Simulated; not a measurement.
# GdCl6CoCs2, PBE +U: a self-consistent calculation at fixed positions

Program: an electronic-structure code (development build), plane waves with its own PAW datasets. The cell is a known structure type with other elements put in, at an estimated volume. It was generated, and needn't be a real material.

## Input

Lengths are in Å, energies in eV and positions fractional. Keys for the starting density, mixing and convergence are left out.

```yaml
crystal:
  lattice:
    - [0.0, 5.33532607, 5.33532607]
    - [5.33532607, 0.0, 5.33532607]
    - [5.33532607, 5.33532607, 0.0]
  atoms:
    - { symbol: Gd, position: [0.0, 0.0, 0.0] }
    - { symbol: Cl, position: [0.74954, 0.25046, 0.25046] }
    - { symbol: Cl, position: [0.25046, 0.74954, 0.25046] }
    - { symbol: Cl, position: [0.25046, 0.74954, 0.74954] }
    - { symbol: Cl, position: [0.74954, 0.25046, 0.74954] }
    - { symbol: Cl, position: [0.25046, 0.25046, 0.74954] }
    - { symbol: Cl, position: [0.74954, 0.74954, 0.25046] }
    - { symbol: Co, position: [0.5, 0.5, 0.5] }
    - { symbol: Cs, position: [0.25, 0.25, 0.25] }
    - { symbol: Cs, position: [0.75, 0.75, 0.75] }
kpoints:
  mp_grid: { grid: [3, 3, 3], shift: [0.0, 0.0, 0.0] }
magnetization:
  spin_polarized: true
scf:
  occupations: { method: fermi_dirac }
hamiltonian:
  pseudopotentials: { kind: paw }
  xc: pbe
  hubbard:
    projectors: all-electron-ortho-atomic
    sites:
      - { species: Co, l: d, u_eff: 1.87 }
      - { species: Gd, l: f, u_eff: 4.54 }
basis:
  ecutwfc: 420
```

## Result

- Free energy: -32293.6307 eV per cell, -3229.3631 eV per atom (its zero depends on the PAW datasets)
- Energy extrapolated to zero smearing: -32293.6302 eV per cell
- Valence electrons: 95
- k-points at the start of the run: 4
- Spin: collinear
- Total spin moment of the cell: about 9.0 μB

Electrons near each atom are the smooth valence density's integral over a sphere (radii in Å: Gd 1.40, Cl 1.28, Co 1.39, Cs 1.40). The spheres may overlap, only waves up to 11 Å⁻¹ are summed, and the values aren't ionic charges. The spin moments are the program's own, from other spheres that don't overlap.

| Atom | Electrons | Spin moment, μB |
|---|---|---|
| Gd 1 | 15.62 | 6.95 |
| Cl 2 | 6.24 | 0.00 |
| Cl 3 | 6.24 | 0.00 |
| Cl 4 | 6.24 | 0.00 |
| Cl 5 | 6.24 | 0.00 |
| Cl 6 | 6.24 | 0.00 |
| Cl 7 | 6.24 | 0.00 |
| Co 8 | 15.95 | 1.90 |
| Cs 9 | 6.68 | 0.00 |
| Cs 10 | 6.68 | 0.00 |

Long-wave Fourier components of the smooth valence density, as its integral over the cell times exp(-iG·r), in electrons:

| h k l | d, Å | Re | Im |
|---|---|---|---|
| 0 0 1 | 6.161 | -0.53 | 0.00 |
| 0 1 0 | 6.161 | -0.53 | 0.00 |
| 1 0 0 | 6.161 | -0.53 | 0.00 |
| 1 1 1 | 6.161 | -0.53 | 0.00 |
| 0 1 1 | 5.335 | 28.9 | 0.00 |
| 1 0 1 | 5.335 | 28.9 | 0.00 |
| 1 1 0 | 5.335 | 28.9 | 0.00 |
| 0 1 -1 | 3.773 | 25.5 | 0.00 |
| 1 0 -1 | 3.773 | 25.5 | 0.00 |
| 1 1 2 | 3.773 | 25.5 | 0.00 |
| 1 2 1 | 3.773 | 25.5 | 0.00 |
| 1 -1 0 | 3.773 | 25.5 | 0.00 |
| 2 1 1 | 3.773 | 25.5 | 0.00 |
| 0 2 1 | 3.217 | -2.03 | 0.00 |

This state isn't known to be the ground state.
